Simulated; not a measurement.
# Pb2Pd2O4, PBE: a self-consistent calculation at fixed positions

Program: an electronic-structure code (development build), plane waves with its own PAW datasets. The cell is strained, with displaced atoms. It was generated, and needn't be a real material.

## Input

Lengths are in Å, energies in eV and positions fractional. Keys for the starting density, mixing and convergence are left out.

```yaml
crystal:
  lattice:
    - [0.017234, -0.014644, 4.650042]
    - [-0.042433, -5.495951, 0.017167]
    - [4.765233, 2.792038, -2.316112]
  atoms:
    - { symbol: Pb, position: [0.747576, 0.795665, 0.011868] }
    - { symbol: Pb, position: [0.233535, 0.25883, 0.042278] }
    - { symbol: Pd, position: [0.517241, 0.998781, 0.534697], spin: 1, spin_axis: [-0.40859, 0.3742, 0.83248] }
    - { symbol: Pd, position: [0.013708, 0.475268, 0.447283], spin: 1, spin_axis: [0.25983, 0.28226, -0.92348] }
    - { symbol: O, position: [0.30098, 0.350274, 0.67874] }
    - { symbol: O, position: [0.652468, 0.118188, 0.268521] }
    - { symbol: O, position: [0.669844, 0.610541, 0.244046] }
    - { symbol: O, position: [0.341576, 0.839552, 0.72031] }
kpoints:
  mp_grid: { grid: [4, 4, 4], shift: [0.0, 0.0, 0.5] }
magnetization:
  noncollinear: true
  spin_orbit: false
scf:
  occupations: { method: fermi_dirac }
hamiltonian:
  pseudopotentials: { kind: paw }
  xc: pbe
basis:
  ecutwfc: 420
```

## Result

- Free energy: -40022.1811 eV per cell, -5002.7726 eV per atom (its zero depends on the PAW datasets)
- Energy extrapolated to zero smearing: -40022.1467 eV per cell
- Valence electrons: 88
- k-points at the start of the run: 32
- Spin: spinor wavefunctions, with every site's spin moment under 0.01 μB

Electrons near each atom are the smooth valence density's integral over a sphere (radii in Å: Pb 1.40, Pd 1.40, O 0.95). The spheres may overlap, only waves up to 11 Å⁻¹ are summed, and the values aren't ionic charges.

| Atom | Electrons |
|---|---|
| Pb 1 | 12.42 |
| Pb 2 | 12.00 |
| Pd 3 | 17.14 |
| Pd 4 | 17.74 |
| O 5 | 5.60 |
| O 6 | 5.76 |
| O 7 | 5.65 |
| O 8 | 5.68 |

Long-wave Fourier components of the smooth valence density, as the integral over the cell of the density times exp(-iG·r), in electrons:

| h k l | d, Å | Re | Im |
|---|---|---|---|
| 0 1 -1 | 4.790 | 5.41 | -4.48 |
| 0 0 1 | 4.752 | -11.7 | -5.68 |
| 0 1 0 | 4.726 | 2.08 | -2.57 |
| 1 0 0 | 4.189 | -8.87 | -0.08 |
| 1 0 -1 | 4.165 | -11.9 | 9.30 |
| 1 1 -1 | 3.561 | 8.60 | -4.19 |
| 1 -1 0 | 3.539 | -8.99 | 9.31 |
| 1 -1 1 | 2.860 | 33.4 | -2.90 |
| 1 1 -2 | 2.856 | -32.5 | -0.41 |
| 1 1 0 | 2.844 | -36.9 | 1.52 |
| 1 -1 -1 | 2.817 | 34.6 | 0.13 |
| 0 1 -2 | 2.763 | 4.65 | 7.49 |
| 0 2 -1 | 2.748 | -17.6 | 1.85 |
| 0 1 1 | 2.726 | -1.22 | 8.55 |

This state isn't known to be the ground state.
